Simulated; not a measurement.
# CrF6Mg, PBE +U: a self-consistent calculation at fixed positions

Program: an electronic-structure code (development build), plane waves with its own PAW datasets. The cell is strained, with displaced atoms. It was generated, and needn't be a real material.

## Input

Lengths are in Å, energies in eV and positions fractional. Keys for the starting density, mixing and convergence are left out.

```yaml
crystal:
  lattice:
    - [5.17798, -0.003351, 0.002335]
    - [-2.591892, 4.486425, -0.001389]
    - [0.003943, -2.990051, 4.451298]
  atoms:
    - { symbol: Cr, position: [0.988967, 0.967288, 0.987627] }
    - { symbol: F, position: [0.258839, 0.934782, 0.796477] }
    - { symbol: F, position: [0.902384, 0.220974, 0.810891] }
    - { symbol: F, position: [0.72459, 0.583406, 0.807698] }
    - { symbol: F, position: [0.705593, 0.097693, 0.24392] }
    - { symbol: F, position: [0.137046, 0.878523, 0.195026] }
    - { symbol: F, position: [0.33106, 0.477461, 0.254853] }
    - { symbol: Mg, position: [0.436817, 0.016871, 0.505325] }
kpoints:
  mp_grid: { grid: [4, 5, 4], shift: [0.5, 0.5, 0.5] }
magnetization:
  spin_polarized: true
scf:
  occupations: { method: cold, width: 0.0155 }
hamiltonian:
  pseudopotentials: { kind: paw }
  xc: pbe
  hubbard: { projectors: atomic, sites: [{ species: Cr, l: d, u_eff: 4.3 }] }
basis:
  ecutwfc: 420
```

## Result

- Free energy: -10149.9401 eV per cell, -1268.7425 eV per atom (its zero depends on the PAW datasets)
- Energy extrapolated to zero smearing: -10149.9401 eV per cell
- Valence electrons: 66
- k-points at the start of the run: 40
- Spin: collinear
- Total spin moment of the cell: about 2.0 μB

Electrons near each atom are the smooth valence density's integral over a sphere (radii in Å: Cr 1.40, F 0.96, Mg 1.40). The spheres may overlap, only waves up to 11 Å⁻¹ are summed, and the values aren't ionic charges. The spin moments are the program's own, from other spheres that don't overlap.

| Atom | Electrons | Spin moment, μB |
|---|---|---|
| Cr 1 | 16.44 | 1.34 |
| F 2 | 6.79 | 0.01 |
| F 3 | 6.64 | -0.05 |
| F 4 | 7.04 | 0.02 |
| F 5 | 6.69 | -0.01 |
| F 6 | 6.84 | 0.00 |
| F 7 | 6.70 | -0.02 |
| Mg 8 | 9.60 | 0.00 |

Eigenvalues of the Hubbard occupation matrices (spin up; spin down):

- Cr 1 3d: 0.46 0.49 0.54 0.97 0.97; 0.20 0.29 0.34 0.41 0.49

Long-wave Fourier components of the smooth valence density, as its integral over the cell times exp(-iG·r), in electrons:

| h k l | d, Å | Re | Im |
|---|---|---|---|
| 0 0 1 | 4.451 | 11.5 | 0.15 |
| 1 -1 0 | 4.252 | 0.71 | -7.09 |
| 0 1 -1 | 4.252 | 4.89 | 4.36 |
| 1 0 0 | 4.250 | 6.56 | -2.99 |
| 1 -1 1 | 3.725 | 23.5 | -0.44 |
| 0 1 0 | 3.723 | 22.3 | 0.48 |
| 1 0 -1 | 3.720 | 26.4 | -0.84 |
| 1 0 1 | 2.678 | 11.2 | 7.75 |
| 0 1 -2 | 2.678 | 9.02 | 3.78 |
| 1 -1 -1 | 2.677 | 7.16 | -1.07 |
| 1 -2 1 | 2.591 | 3.83 | -0.92 |
| 2 -1 0 | 2.589 | 3.13 | 1.04 |
| 1 1 -1 | 2.588 | -3.78 | 4.11 |
| 1 -1 2 | 2.296 | 2.55 | -2.27 |

This state isn't known to be the ground state.
